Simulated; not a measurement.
# F6CdTi, a composed functional: a self-consistent calculation at fixed positions

Program: an electronic-structure code (development build), plane waves with its own PAW datasets. The cell matches entry 1527894 of the Crystallography Open Database, at 1.050 times its volume per atom.

## Input

Lengths are in Å, energies in eV and positions fractional. Keys for the starting density, mixing and convergence are left out.

```yaml
crystal:
  lattice:
    - [5.447781, 0.0, 0.0]
    - [-2.723891, 4.717921, 0.0]
    - [-2.723891, 1.57264, 4.807464]
  atoms:
    - { symbol: F, position: [0.385, 0.96, 0.21] }
    - { symbol: F, position: [0.04, 0.215, 0.21] }
    - { symbol: F, position: [0.785, 0.615, 0.21] }
    - { symbol: F, position: [0.615, 0.04, 0.79] }
    - { symbol: F, position: [0.96, 0.785, 0.79] }
    - { symbol: F, position: [0.215, 0.385, 0.79] }
    - { symbol: Cd, position: [0.0, 0.0, 0.0] }
    - { symbol: Ti, position: [0.5, 0.5, 0.5] }
kpoints:
  mp_grid: { grid: [4, 4, 4], shift: [0.0, 0.0, 0.0] }
magnetization:
  spin_polarized: false
scf:
  occupations: { method: fermi_dirac }
  lower_state_search: "off"
hamiltonian:
  pseudopotentials: { kind: paw }
  xc: { exchange: r2scan, correlation: pbe }
basis:
  ecutwfc: 500
```

## Result

- Free energy: -15627.0016 eV per cell, -1953.3752 eV per atom (its zero depends on the PAW datasets)
- Energy extrapolated to zero smearing: -15626.9265 eV per cell
- Valence electrons: 74
- k-points at the start of the run: 14
- Spin: not polarised

Electrons near each atom are the smooth valence density's integral over a sphere (radii in Å: F 0.96, Cd 1.40, Ti 1.40). The spheres may overlap, only waves up to 11 Å⁻¹ are summed, and the values aren't ionic charges.

| Atom | Electrons |
|---|---|
| F 1 | 6.72 |
| F 2 | 6.72 |
| F 3 | 6.72 |
| F 4 | 6.72 |
| F 5 | 6.72 |
| F 6 | 6.72 |
| Cd 7 | 19.97 |
| Ti 8 | 9.80 |

Long-wave Fourier components of the smooth valence density, as its integral over the cell times exp(-iG·r), in electrons:

| h k l | d, Å | Re | Im |
|---|---|---|---|
| 0 0 1 | 4.808 | 17.2 | 0.00 |
| 1 0 0 | 4.484 | 13.0 | 0.00 |
| 0 1 0 | 4.484 | 13.0 | 0.00 |
| 1 -1 -1 | 4.484 | 13.0 | 0.00 |
| 1 0 -1 | 3.948 | 24.1 | 0.00 |
| 0 1 1 | 3.948 | 24.1 | 0.00 |
| 1 -1 0 | 3.948 | 24.1 | 0.00 |
| 0 1 -1 | 2.865 | 21.6 | 0.00 |
| 1 0 1 | 2.865 | 21.6 | 0.00 |
| 1 -1 -2 | 2.865 | 21.6 | 0.00 |
| 1 1 0 | 2.724 | 4.48 | 0.00 |
| 2 -1 -1 | 2.724 | 4.48 | 0.00 |
| 1 -2 -1 | 2.724 | 4.48 | 0.00 |
| 0 1 2 | 2.461 | 1.50 | 0.00 |

This state isn't known to be the ground state.
